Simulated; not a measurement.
# Se4BeNb2, PBE with spin-orbit coupling: a self-consistent calculation at fixed positions

Program: an electronic-structure code (development build), plane waves with its own PAW datasets. The cell is a known structure type with other elements put in, then strained and with its atoms displaced. It was generated, and needn't be a real material.

## Input

Lengths are in Å, energies in eV and positions fractional. Keys for the starting density, mixing and convergence are left out.

```yaml
crystal:
  lattice:
    - [-0.000332, 3.423839, 0.000821]
    - [3.909207, -1.711002, 5.404296]
    - [2.990754, -0.001586, -5.404607]
  atoms:
    - { symbol: Se, position: [0.637548, 0.275847, 0.976024] }
    - { symbol: Se, position: [0.363022, 0.729878, 0.022926] }
    - { symbol: Be, position: [0.953532, 0.966536, 0.957156] }
    - { symbol: Se, position: [0.865762, 0.806478, 0.53857] }
    - { symbol: Se, position: [0.034471, 0.198505, 0.452747] }
    - { symbol: Nb, position: [0.210501, 0.552417, 0.365909], spin: 1, spin_axis: [0.22053, -0.69959, 0.67966] }
    - { symbol: Nb, position: [0.796491, 0.519206, 0.697448], spin: 1, spin_axis: [0.22053, -0.69959, 0.67966] }
kpoints:
  mp_grid: { grid: [6, 3, 3], shift: [0.0, 0.0, 0.5] }
magnetization:
  noncollinear: true
  spin_orbit: true
scf:
  occupations: { method: fermi_dirac, width: 0.0112 }
hamiltonian:
  pseudopotentials: { kind: paw_fr }
  xc: pbe
basis:
  ecutwfc: 420
```

## Result

- Free energy: -31078.9359 eV per cell, -4439.8480 eV per atom (its zero depends on the PAW datasets)
- Energy extrapolated to zero smearing: -31078.9353 eV per cell
- Valence electrons: 92
- k-points at the start of the run: 54
- Spin: spinor wavefunctions, with every site's spin moment under 0.01 μB

Electrons near each atom are the smooth valence density's integral over a sphere (radii in Å: Se 1.40, Be 1.31, Nb 1.40). The spheres may overlap, only waves up to 11 Å⁻¹ are summed, and the values aren't ionic charges.

| Atom | Electrons |
|---|---|
| Se 1 | 15.00 |
| Se 2 | 15.24 |
| Be 3 | 1.63 |
| Se 4 | 15.62 |
| Se 5 | 15.13 |
| Nb 6 | 11.81 |
| Nb 7 | 11.72 |

Long-wave Fourier components of the smooth valence density, as its integral over the cell times exp(-iG·r), in electrons:

| h k l | d, Å | Re | Im |
|---|---|---|---|
| 0 1 0 | 6.037 | -14.3 | 4.96 |
| 0 0 1 | 5.591 | -8.46 | 1.85 |
| 0 1 -1 | 5.405 | -0.06 | -0.05 |
| 0 1 1 | 3.438 | -4.36 | -3.69 |
| 0 2 -1 | 3.309 | -3.84 | 0.95 |
| 1 0 0 | 3.294 | 8.51 | 6.24 |
| 1 -1 0 | 3.294 | -3.42 | 4.36 |
| 0 1 -2 | 3.086 | -5.53 | 1.81 |
| 0 2 0 | 3.019 | -25.6 | -4.41 |
| 1 0 -1 | 2.995 | -16.4 | -2.58 |
| 1 -1 1 | 2.993 | -9.37 | -4.25 |
| 0 0 2 | 2.795 | 32.4 | 3.69 |
| 1 -1 -1 | 2.704 | -39.4 | -8.64 |
| 1 0 1 | 2.704 | -45.0 | -3.72 |

This state isn't known to be the ground state.
